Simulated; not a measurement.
# DyCl6LiRb2, r2SCAN: a self-consistent calculation at fixed positions

Program: an electronic-structure code (development build), plane waves with its own PAW datasets. The cell is a known structure type with other elements put in, then strained and with its atoms displaced. It was generated, and needn't be a real material.

## Input

Lengths are in Å, energies in eV and positions fractional. Keys for the starting density, mixing and convergence are left out.

```yaml
crystal:
  lattice:
    - [0.015626, 7.415533, 0.031309]
    - [7.339456, 0.015626, -0.072451]
    - [3.729449, 3.693148, -5.265339]
  atoms:
    - { symbol: Dy, position: [0.009893, 0.018587, 0.961787], spin: 5.0 }
    - { symbol: Cl, position: [0.298158, 0.282509, 0.463881] }
    - { symbol: Cl, position: [0.764916, 0.754386, 0.482339] }
    - { symbol: Li, position: [0.544595, 0.504293, 0.95196] }
    - { symbol: Cl, position: [0.228664, 0.248568, 0.014851] }
    - { symbol: Cl, position: [0.276648, 0.741777, 9.5e-05] }
    - { symbol: Cl, position: [0.782744, 0.73209, 0.963534] }
    - { symbol: Cl, position: [0.69966, 0.272115, 0.983792] }
    - { symbol: Rb, position: [0.754095, 0.266109, 0.494646] }
    - { symbol: Rb, position: [0.248754, 0.741959, 0.530857] }
kpoints:
  mp_grid: { grid: [3, 3, 4], shift: [0.0, 0.0, 0.0] }
magnetization:
  spin_polarized: true
scf:
  occupations: { method: fermi_dirac }
hamiltonian:
  pseudopotentials: { kind: paw }
  xc: r2scan
basis:
  ecutwfc: 500
```

## Result

- Free energy: -23903.5221 eV per cell, -2390.3522 eV per atom (its zero depends on the PAW datasets)
- Energy extrapolated to zero smearing: -23903.5210 eV per cell
- Valence electrons: 83
- k-points at the start of the run: 19
- Spin: collinear
- Total spin moment of the cell: about 5.0 μB

Electrons near each atom are the smooth valence density's integral over a sphere (radii in Å: Dy 1.40, Cl 1.28, Li 1.40, Rb 1.40). The spheres may overlap, only waves up to 11 Å⁻¹ are summed, and the values aren't ionic charges. The spin moments are the program's own, from other spheres that don't overlap.

| Atom | Electrons | Spin moment, μB |
|---|---|---|
| Dy 1 | 17.55 | 4.92 |
| Cl 2 | 6.24 | 0.01 |
| Cl 3 | 6.24 | 0.01 |
| Li 4 | 3.06 | 0.00 |
| Cl 5 | 6.25 | 0.01 |
| Cl 6 | 6.22 | 0.00 |
| Cl 7 | 6.25 | 0.01 |
| Cl 8 | 6.28 | 0.00 |
| Rb 9 | 7.43 | 0.00 |
| Rb 10 | 7.44 | 0.00 |

Long-wave Fourier components of the smooth valence density, as its integral over the cell times exp(-iG·r), in electrons:

| h k l | d, Å | Re | Im |
|---|---|---|---|
| 1 0 0 | 6.079 | 12.9 | -0.46 |
| 0 1 1 | 6.069 | 11.4 | 1.18 |
| 1 0 1 | 6.030 | 12.9 | 2.31 |
| 0 1 0 | 5.957 | 10.6 | -1.71 |
| 0 0 1 | 5.244 | 16.4 | 5.08 |
| 1 1 1 | 5.227 | 16.5 | 0.70 |
| 1 -1 0 | 5.205 | 17.0 | -3.23 |
| 1 -1 -1 | 3.732 | 16.8 | -2.44 |
| 1 1 2 | 3.717 | 16.5 | 2.31 |
| 2 0 1 | 3.708 | 18.4 | -3.50 |
| 1 1 0 | 3.687 | 17.6 | -0.70 |
| 0 2 1 | 3.669 | 17.6 | -2.60 |
| 1 -1 1 | 3.658 | 17.3 | 1.09 |
| 0 1 2 | 3.181 | 9.36 | 2.80 |

This state isn't known to be the ground state. An open f shell has many self-consistent states, and a run often ends in a higher one.
